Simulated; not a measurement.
# SrCoO3, a composed functional: a self-consistent calculation at fixed positions

Program: an electronic-structure code (development build), plane waves with its own PAW datasets. The cell is strained, with displaced atoms. It was generated, and needn't be a real material.

## Input

Lengths are in Å, energies in eV and positions fractional. Keys for the starting density, mixing and convergence are left out.

```yaml
crystal:
  lattice:
    - [3.756662, 0.010022, -0.032259]
    - [0.010022, 3.759379, 0.023241]
    - [-0.032259, 0.023241, 3.772355]
  atoms:
    - { symbol: Sr, position: [0.950134, 0.91685, 0.944188] }
    - { symbol: Co, position: [0.546656, 0.513182, 0.52071] }
    - { symbol: O, position: [0.562804, 0.44411, 0.959294] }
    - { symbol: O, position: [0.061441, 0.494858, 0.504924] }
    - { symbol: O, position: [0.563374, 0.967611, 0.435884] }
kpoints:
  mp_grid: { grid: [5, 5, 5], shift: [0.0, 0.5, 0.0] }
magnetization:
  spin_polarized: false
scf:
  occupations: { method: gaussian, width: 0.0307 }
  lower_state_search: "off"
hamiltonian:
  pseudopotentials: { kind: paw }
  xc: { exchange: { b88: 0.77, pbe: 0.23 }, correlation: pbe }
basis:
  ecutwfc: 420
```

## Result

- Free energy: -10390.9713 eV per cell, -2078.1943 eV per atom (its zero depends on the PAW datasets)
- Energy extrapolated to zero smearing: -10390.9685 eV per cell
- Valence electrons: 45
- k-points at the start of the run: 63
- Spin: not polarised

Electrons near each atom are the smooth valence density's integral over a sphere (radii in Å: Sr 1.40, Co 1.39, O 0.95). The spheres may overlap, only waves up to 11 Å⁻¹ are summed, and the values aren't ionic charges.

| Atom | Electrons |
|---|---|
| Sr 1 | 8.36 |
| Co 2 | 18.54 |
| O 3 | 5.78 |
| O 4 | 5.69 |
| O 5 | 5.73 |

Long-wave Fourier components of the smooth valence density, as the integral over the cell of the density times exp(-iG·r), in electrons:

| h k l | d, Å | Re | Im |
|---|---|---|---|
| 0 0 1 | 3.772 | -12.8 | 3.28 |
| 0 1 0 | 3.759 | -13.3 | 3.23 |
| 1 0 0 | 3.756 | -12.0 | 7.76 |
| 1 0 -1 | 2.685 | 11.3 | -1.03 |
| 0 1 1 | 2.679 | 11.3 | -4.17 |
| 1 1 0 | 2.664 | 9.69 | 0.74 |
| 1 -1 0 | 2.650 | 11.1 | -2.00 |
| 0 1 -1 | 2.646 | 11.4 | 1.91 |
| 1 0 1 | 2.639 | 9.92 | -0.08 |
| 1 -1 -1 | 2.190 | -1.04 | -7.77 |
| 1 1 -1 | 2.180 | 1.79 | -0.19 |
| 1 1 1 | 2.173 | 1.89 | 7.72 |
| 1 -1 1 | 2.147 | 2.34 | 0.10 |
| 0 0 2 | 1.886 | 17.3 | 2.11 |

This state isn't known to be the ground state. Spin polarisation was switched off, and a magnetic state may lie much lower.
